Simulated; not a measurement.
# ReO6Ba2Ca, a composed functional: a self-consistent calculation at fixed positions

Program: an electronic-structure code (development build), plane waves with its own PAW datasets. The cell matches entry 1529017 of the Crystallography Open Database, at 1.012 times its volume per atom.

## Input

Lengths are in Å, energies in eV and positions fractional. Keys for the starting density, mixing and convergence are left out.

```yaml
crystal:
  lattice:
    - [0.0, 4.201676, 4.201676]
    - [4.201676, 0.0, 4.201676]
    - [4.201676, 4.201676, 0.0]
  atoms:
    - { symbol: Re, position: [0.0, 0.0, 0.0] }
    - { symbol: O, position: [0.767, 0.233, 0.233] }
    - { symbol: O, position: [0.233, 0.767, 0.233] }
    - { symbol: O, position: [0.233, 0.767, 0.767] }
    - { symbol: O, position: [0.767, 0.233, 0.767] }
    - { symbol: O, position: [0.233, 0.233, 0.767] }
    - { symbol: O, position: [0.767, 0.767, 0.233] }
    - { symbol: Ba, position: [0.25, 0.25, 0.25] }
    - { symbol: Ba, position: [0.75, 0.75, 0.75] }
    - { symbol: Ca, position: [0.5, 0.5, 0.5] }
kpoints:
  mp_grid: { grid: [2, 2, 2], shift: [0, 0, 0] }
magnetization:
  spin_polarized: false
scf:
  occupations: { method: fermi_dirac }
hamiltonian:
  pseudopotentials: { kind: paw }
  xc: { preset: r2scan0, exx: 0.249 }
basis:
  ecutwfc: 500
```

## Result

The hybrid ran on the mesh above. Its free energy and density were then corrected to a 4×4×4 mesh, by adding the change that an r2SCAN run showed between the two meshes.

- Free energy: -28047.2665 eV per cell, -2804.7267 eV per atom (its zero depends on the PAW datasets)
- Valence electrons: 81
- k-points at the start of the run: 3
- Spin: not polarised

Electrons near each atom are the smooth valence density's integral over a sphere (radii in Å: Re 1.40, O 0.95, Ba 1.40, Ca 1.40). The spheres may overlap, only waves up to 11 Å⁻¹ are summed, and the values aren't ionic charges.

| Atom | Electrons |
|---|---|
| Re 1 | 14.24 |
| O 2 | 5.74 |
| O 3 | 5.74 |
| O 4 | 5.74 |
| O 5 | 5.74 |
| O 6 | 5.74 |
| O 7 | 5.74 |
| Ba 8 | 7.32 |
| Ba 9 | 7.32 |
| Ca 10 | 8.83 |

Long-wave Fourier components of the smooth valence density, as the integral over the cell of the density times exp(-iG·r), in electrons:

| h k l | d, Å | Re | Im |
|---|---|---|---|
| 0 1 0 | 4.852 | 7.13 | 0.00 |
| 1 0 0 | 4.852 | 7.13 | 0.00 |
| 1 1 1 | 4.852 | 7.13 | 0.00 |
| 0 0 1 | 4.852 | 7.13 | 0.00 |
| 0 1 1 | 4.202 | 17.4 | 0.00 |
| 1 0 1 | 4.202 | 17.4 | 0.00 |
| 1 1 0 | 4.202 | 17.4 | 0.00 |
| 1 -1 0 | 2.971 | 11.5 | 0.00 |
| 0 1 -1 | 2.971 | 11.5 | 0.00 |
| 1 0 -1 | 2.971 | 11.5 | 0.00 |
| 1 2 1 | 2.971 | 11.5 | 0.00 |
| 2 1 1 | 2.971 | 11.5 | 0.00 |
| 1 1 2 | 2.971 | 11.5 | 0.00 |
| 0 2 1 | 2.534 | 0.82 | 0.00 |

This state isn't known to be the ground state.
